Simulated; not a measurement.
# Pt4Rb4F4, a composed functional: a self-consistent calculation at fixed positions

Program: an electronic-structure code (development build), plane waves with its own PAW datasets. The cell is a known structure type with other elements put in, at an estimated volume. It was generated, and needn't be a real material.

## Input

Lengths are in Å, energies in eV and positions fractional. Keys for the starting density, mixing and convergence are left out.

```yaml
crystal:
  lattice:
    - [0.0, 0.0, 6.058269]
    - [4.972638, -4.972638, 3.029135]
    - [4.972638, 4.972638, -3.029135]
  atoms:
    - { symbol: Pt, position: [0.1354, 0.0, 0.2708] }
    - { symbol: Pt, position: [0.1354, 0.7292, 0.0] }
    - { symbol: Pt, position: [0.8646, 0.0, 0.7292] }
    - { symbol: Pt, position: [0.8646, 0.2708, 0.0] }
    - { symbol: Rb, position: [0.1923, 0.3077, 0.6923] }
    - { symbol: Rb, position: [0.5, 0.3077, 0.3077] }
    - { symbol: Rb, position: [0.8077, 0.6923, 0.3077] }
    - { symbol: Rb, position: [0.5, 0.6923, 0.6923] }
    - { symbol: F, position: [0.0, 0.2697, 0.2697] }
    - { symbol: F, position: [0.2697, 0.7303, 0.2697] }
    - { symbol: F, position: [0.0, 0.7303, 0.7303] }
    - { symbol: F, position: [0.7303, 0.2697, 0.7303] }
kpoints:
  mp_grid: { grid: [4, 3, 3], shift: [0.5, 0.0, 0.0] }
magnetization:
  spin_polarized: false
scf:
  occupations: { method: fermi_dirac, width: 0.0387 }
  lower_state_search: "off"
hamiltonian:
  pseudopotentials: { kind: paw }
  xc: { exchange: rpw86, correlation: none }
basis:
  ecutwfc: 420
```

## Result

- Free energy: -66123.7486 eV per cell, -5510.3124 eV per atom (its zero depends on the PAW datasets)
- Energy extrapolated to zero smearing: -66123.7451 eV per cell
- Valence electrons: 136
- k-points at the start of the run: 12
- Spin: not polarised

Electrons near each atom are the smooth valence density's integral over a sphere (radii in Å: Pt 1.40, Rb 1.40, F 0.96). The spheres may overlap, only waves up to 11 Å⁻¹ are summed, and the values aren't ionic charges.

| Atom | Electrons |
|---|---|
| Pt 1 | 17.35 |
| Pt 2 | 17.35 |
| Pt 3 | 17.35 |
| Pt 4 | 17.35 |
| Rb 5 | 7.44 |
| Rb 6 | 7.44 |
| Rb 7 | 7.44 |
| Rb 8 | 7.44 |
| F 9 | 6.86 |
| F 10 | 6.86 |
| F 11 | 6.86 |
| F 12 | 6.86 |

Long-wave Fourier components of the smooth valence density, as its integral over the cell times exp(-iG·r), in electrons:

| h k l | d, Å | Re | Im |
|---|---|---|---|
| 0 0 1 | 7.032 | 14.7 | 0.00 |
| 0 1 0 | 7.032 | 14.7 | 0.00 |
| 1 0 0 | 5.174 | 42.4 | 0.00 |
| 1 0 -1 | 5.174 | 42.4 | 0.00 |
| 1 1 0 | 5.174 | 42.4 | 0.00 |
| 1 1 -1 | 5.174 | 42.4 | 0.00 |
| 0 1 1 | 4.973 | -4.73 | 0.00 |
| 0 1 -1 | 4.973 | -4.73 | 0.00 |
| 1 0 1 | 3.585 | -5.79 | 0.00 |
| 1 0 -2 | 3.585 | -5.79 | 0.00 |
| 1 1 1 | 3.585 | -5.79 | 0.00 |
| 1 2 0 | 3.585 | -5.79 | 0.00 |
| 1 -1 0 | 3.585 | -5.79 | 0.00 |
| 1 -1 -1 | 3.585 | -5.79 | 0.00 |

This state isn't known to be the ground state.
